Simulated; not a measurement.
# ReNiO6La2, PBE +U: a self-consistent calculation at fixed positions

Program: an electronic-structure code (development build), plane waves with its own PAW datasets. The cell is a known structure type with other elements put in, at an estimated volume. It was generated, and needn't be a real material.

## Input

Lengths are in Å, energies in eV and positions fractional. Keys for the starting density, mixing and convergence are left out.

```yaml
crystal:
  lattice:
    - [0.0, 5.500463, 0.0]
    - [5.500463, 0.0, 0.0]
    - [2.750231, 2.750231, -3.92701]
  atoms:
    - { symbol: Re, position: [0.5, 0.5, 0.0], spin: 2.0 }
    - { symbol: Ni, position: [0.0, 0.0, 0.0], spin: 2.0 }
    - { symbol: O, position: [0.2277, 0.2861, 0.0], spin: 0.0 }
    - { symbol: O, position: [0.2861, 0.7723, 0.0], spin: 0.0 }
    - { symbol: O, position: [0.7723, 0.7139, 0.0], spin: 0.0 }
    - { symbol: O, position: [0.7139, 0.2277, 0.0], spin: 0.0 }
    - { symbol: O, position: [0.2571, 0.2571, 0.4858], spin: 0.0 }
    - { symbol: O, position: [0.7429, 0.7429, 0.5142], spin: 0.0 }
    - { symbol: La, position: [0.75, 0.25, 0.5], spin: 0.0 }
    - { symbol: La, position: [0.25, 0.75, 0.5], spin: 0.0 }
kpoints:
  mp_grid: { grid: [4, 4, 5], shift: [0.5, 0.5, 0.0] }
magnetization:
  spin_polarized: true
scf:
  occupations: { method: cold, width: 0.0427 }
hamiltonian:
  pseudopotentials: { kind: paw }
  xc: pbe
  hubbard:
    projectors: all-electron-ortho-atomic
    sites:
      - { species: Ni, l: d, u_eff: 5.09 }
      - { species: Re, l: d, u_eff: 2.11 }
      - { species: O, l: p, u_eff: 0.0 }
    v: [{ species: [Ni, O], l: [d, p], v: 1.1, r_cut: 2.413 }]
basis:
  ecutwfc: 420
```

## Result

- Free energy: -32616.0597 eV per cell, -3261.6060 eV per atom (its zero depends on the PAW datasets)
- Energy extrapolated to zero smearing: -32616.0597 eV per cell
- Valence electrons: 91
- k-points at the start of the run: 40
- Spin: collinear
- Total spin moment of the cell: about 5.0 μB

Electrons near each atom are the smooth valence density's integral over a sphere (radii in Å: Re 1.40, Ni 1.38, O 0.95, La 1.40). The spheres may overlap, only waves up to 11 Å⁻¹ are summed, and the values aren't ionic charges. The spin moments are the program's own, from other spheres that don't overlap.

| Atom | Electrons | Spin moment, μB |
|---|---|---|
| Re 1 | 15.13 | 1.19 |
| Ni 2 | 18.01 | 1.66 |
| O 3 | 5.80 | 0.11 |
| O 4 | 5.80 | 0.11 |
| O 5 | 5.80 | 0.11 |
| O 6 | 5.80 | 0.11 |
| O 7 | 5.79 | 0.11 |
| O 8 | 5.79 | 0.11 |
| La 9 | 8.14 | 0.07 |
| La 10 | 8.14 | 0.07 |

Long-wave Fourier components of the smooth valence density, as its integral over the cell times exp(-iG·r), in electrons:

| h k l | d, Å | Re | Im |
|---|---|---|---|
| 0 1 0 | 4.505 | 3.08 | 0.00 |
| 1 0 0 | 4.505 | 3.08 | 0.00 |
| 0 1 1 | 4.505 | 3.08 | 0.00 |
| 1 0 1 | 4.505 | 3.08 | 0.00 |
| 0 0 1 | 3.927 | 23.9 | 0.00 |
| 1 1 1 | 3.889 | 23.1 | 0.00 |
| 1 -1 0 | 3.889 | 23.1 | 0.00 |
| 1 1 2 | 2.763 | 18.2 | 0.00 |
| 1 1 0 | 2.763 | 18.2 | 0.00 |
| 1 -1 1 | 2.763 | 18.2 | 0.00 |
| 1 -1 -1 | 2.763 | 18.2 | 0.00 |
| 0 2 1 | 2.750 | 19.9 | 0.00 |
| 2 0 1 | 2.750 | 19.9 | 0.00 |
| 0 1 2 | 2.364 | 6.08 | 0.00 |

This state isn't known to be the ground state.
